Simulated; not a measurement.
# Th2Br8, r2SCAN: a self-consistent calculation at fixed positions

Program: an electronic-structure code (development build), plane waves with its own PAW datasets. The cell is strained, with displaced atoms. It was generated, and needn't be a real material.

## Input

Lengths are in Å, energies in eV and positions fractional. Keys for the starting density, mixing and convergence are left out.

```yaml
crystal:
  lattice:
    - [-4.511748, 4.554825, 3.930651]
    - [4.449036, -4.524346, 3.826132]
    - [4.625517, 4.638116, -3.896467]
  atoms:
    - { symbol: Th, position: [0.150672, 0.877266, 0.222819] }
    - { symbol: Th, position: [0.865194, 0.115462, 0.754393] }
    - { symbol: Br, position: [0.355447, 0.830673, 0.548289] }
    - { symbol: Br, position: [0.808806, 0.751774, 0.467814] }
    - { symbol: Br, position: [0.710866, 0.806865, 0.962473] }
    - { symbol: Br, position: [0.792815, 0.369826, 0.052984] }
    - { symbol: Br, position: [0.675236, 0.249802, 0.397375] }
    - { symbol: Br, position: [0.241279, 0.632917, 0.943704] }
    - { symbol: Br, position: [0.360331, 0.300349, 0.038028] }
    - { symbol: Br, position: [0.208832, 0.302594, 0.594182] }
kpoints:
  mp_grid: { grid: [3, 3, 3], shift: [0.0, 0.5, 0.5] }
magnetization:
  spin_polarized: false
scf:
  occupations: { method: gaussian, width: 0.0228 }
  lower_state_search: "off"
hamiltonian:
  pseudopotentials: { kind: paw }
  xc: r2scan
basis:
  ecutwfc: 500
```

## Result

- Free energy: -48848.7522 eV per cell, -4884.8752 eV per atom (its zero depends on the PAW datasets)
- Energy extrapolated to zero smearing: -48848.7522 eV per cell
- Valence electrons: 80
- k-points at the start of the run: 14
- Spin: not polarised

Electrons near each atom are the smooth valence density's integral over a sphere (radii in Å: Th 1.40, Br 1.40). The spheres may overlap, only waves up to 11 Å⁻¹ are summed, and the values aren't ionic charges.

| Atom | Electrons |
|---|---|
| Th 1 | 8.32 |
| Th 2 | 8.37 |
| Br 3 | 6.17 |
| Br 4 | 6.16 |
| Br 5 | 6.10 |
| Br 6 | 6.16 |
| Br 7 | 6.07 |
| Br 8 | 6.17 |
| Br 9 | 6.08 |
| Br 10 | 6.11 |

Long-wave Fourier components of the smooth valence density, as its integral over the cell times exp(-iG·r), in electrons:

| h k l | d, Å | Re | Im |
|---|---|---|---|
| 0 0 1 | 6.538 | 3.19 | 0.56 |
| 1 -1 0 | 6.377 | -1.31 | 1.73 |
| 1 0 0 | 5.951 | 4.75 | 0.76 |
| 1 0 -1 | 5.942 | 3.12 | -2.36 |
| 0 1 -1 | 5.904 | -12.2 | -1.40 |
| 0 1 0 | 5.849 | 5.75 | -0.37 |
| 1 -1 1 | 4.595 | -18.7 | 4.71 |
| 1 -1 -1 | 4.536 | 19.8 | -2.42 |
| 1 1 -1 | 3.878 | 2.90 | 6.80 |
| 0 1 -2 | 3.653 | -5.46 | 3.55 |
| 1 0 1 | 3.653 | -1.30 | 1.00 |
| 1 0 -2 | 3.647 | 0.82 | 2.51 |
| 2 -1 0 | 3.617 | -0.41 | 1.98 |
| 0 1 1 | 3.614 | -1.97 | 0.28 |

This state isn't known to be the ground state.
